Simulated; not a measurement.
# Ge9KP2InAg2Sr, r2SCAN: a self-consistent calculation at fixed positions

Program: an electronic-structure code (development build), plane waves with its own PAW datasets. The cell is a stack of two films. It was generated, and needn't be a real material.

## Input

Lengths are in Å, energies in eV and positions fractional. Keys for the starting density, mixing and convergence are left out.

```yaml
crystal:
  lattice:
    - [6.336248, -0.549505, 0.04656]
    - [-0.960939, 6.317346, 0.05292]
    - [0.07118, 0.086077, 9.260999]
  atoms:
    - { symbol: Ge, position: [0.733532, 0.89476, 0.217033] }
    - { symbol: Ge, position: [0.428614, 0.588697, 0.476386] }
    - { symbol: Ge, position: [0.949209, 0.830775, 0.546044] }
    - { symbol: Ge, position: [0.485106, 0.359736, 0.137312] }
    - { symbol: K, position: [0.962361, 0.357498, 0.343265] }
    - { symbol: P, position: [0.963389, 0.874797, 0.087695] }
    - { symbol: P, position: [0.446783, 0.358072, 0.611094] }
    - { symbol: In, position: [0.484557, 0.721443, 0.034485] }
    - { symbol: Ge, position: [0.017228, 0.179245, 0.021927] }
    - { symbol: Ge, position: [0.185541, 0.768191, 0.189889] }
    - { symbol: Ge, position: [0.541586, 0.138679, 0.504571] }
    - { symbol: Ge, position: [0.371988, 0.568175, 0.755512] }
    - { symbol: Ge, position: [0.367831, 0.227454, 0.880299] }
    - { symbol: Ag, position: [0.113147, 0.88705, 0.819107] }
    - { symbol: Ag, position: [0.629363, 0.887364, 0.821042] }
    - { symbol: Sr, position: [0.881717, 0.409352, 0.820811] }
kpoints:
  mp_grid: { grid: [3, 3, 2], shift: [0.5, 0.5, 0.0] }
magnetization:
  spin_polarized: false
scf:
  occupations: { method: fermi_dirac }
  lower_state_search: "off"
hamiltonian:
  pseudopotentials: { kind: paw }
  xc: r2scan
basis:
  ecutwfc: 500
```

## Result

- Free energy: -66145.4674 eV per cell, -4134.0917 eV per atom (its zero depends on the PAW datasets)
- Energy extrapolated to zero smearing: -66145.3374 eV per cell
- Valence electrons: 206
- k-points at the start of the run: 10
- Spin: not polarised

Electrons near each atom are the smooth valence density's integral over a sphere (radii in Å: Ge 1.40, K 1.40, P 1.39, In 1.40, Ag 1.40, Sr 1.40). The spheres may overlap, only waves up to 11 Å⁻¹ are summed, and the values aren't ionic charges.

| Atom | Electrons |
|---|---|
| Ge 1 | 13.43 |
| Ge 2 | 13.20 |
| Ge 3 | 12.46 |
| Ge 4 | 12.77 |
| K 5 | 7.91 |
| P 6 | 6.10 |
| P 7 | 5.95 |
| In 8 | 12.02 |
| Ge 9 | 13.49 |
| Ge 10 | 13.34 |
| Ge 11 | 13.15 |
| Ge 12 | 13.57 |
| Ge 13 | 13.16 |
| Ag 14 | 18.16 |
| Ag 15 | 18.30 |
| Sr 16 | 8.14 |

Long-wave Fourier components of the smooth valence density, as its integral over the cell times exp(-iG·r), in electrons:

| h k l | d, Å | Re | Im |
|---|---|---|---|
| 0 0 1 | 9.259 | 27.4 | 19.0 |
| 0 1 0 | 6.210 | 15.6 | 22.8 |
| 1 0 0 | 6.181 | -21.8 | -11.3 |
| 0 1 1 | 5.206 | 8.79 | 4.40 |
| 1 0 1 | 5.185 | 15.1 | -16.2 |
| 0 1 -1 | 5.110 | 16.3 | -8.35 |
| 1 0 -1 | 5.097 | -5.16 | -3.05 |
| 1 -1 0 | 5.010 | 23.4 | 13.1 |
| 0 0 2 | 4.629 | -3.90 | 6.92 |
| 1 -1 -1 | 4.409 | 6.20 | 3.15 |
| 1 -1 1 | 4.404 | 16.3 | 16.2 |
| 1 1 0 | 3.941 | 23.2 | 26.1 |
| 0 1 2 | 3.748 | 7.05 | -15.4 |
| 1 0 2 | 3.739 | -5.30 | 3.51 |

This state isn't known to be the ground state.
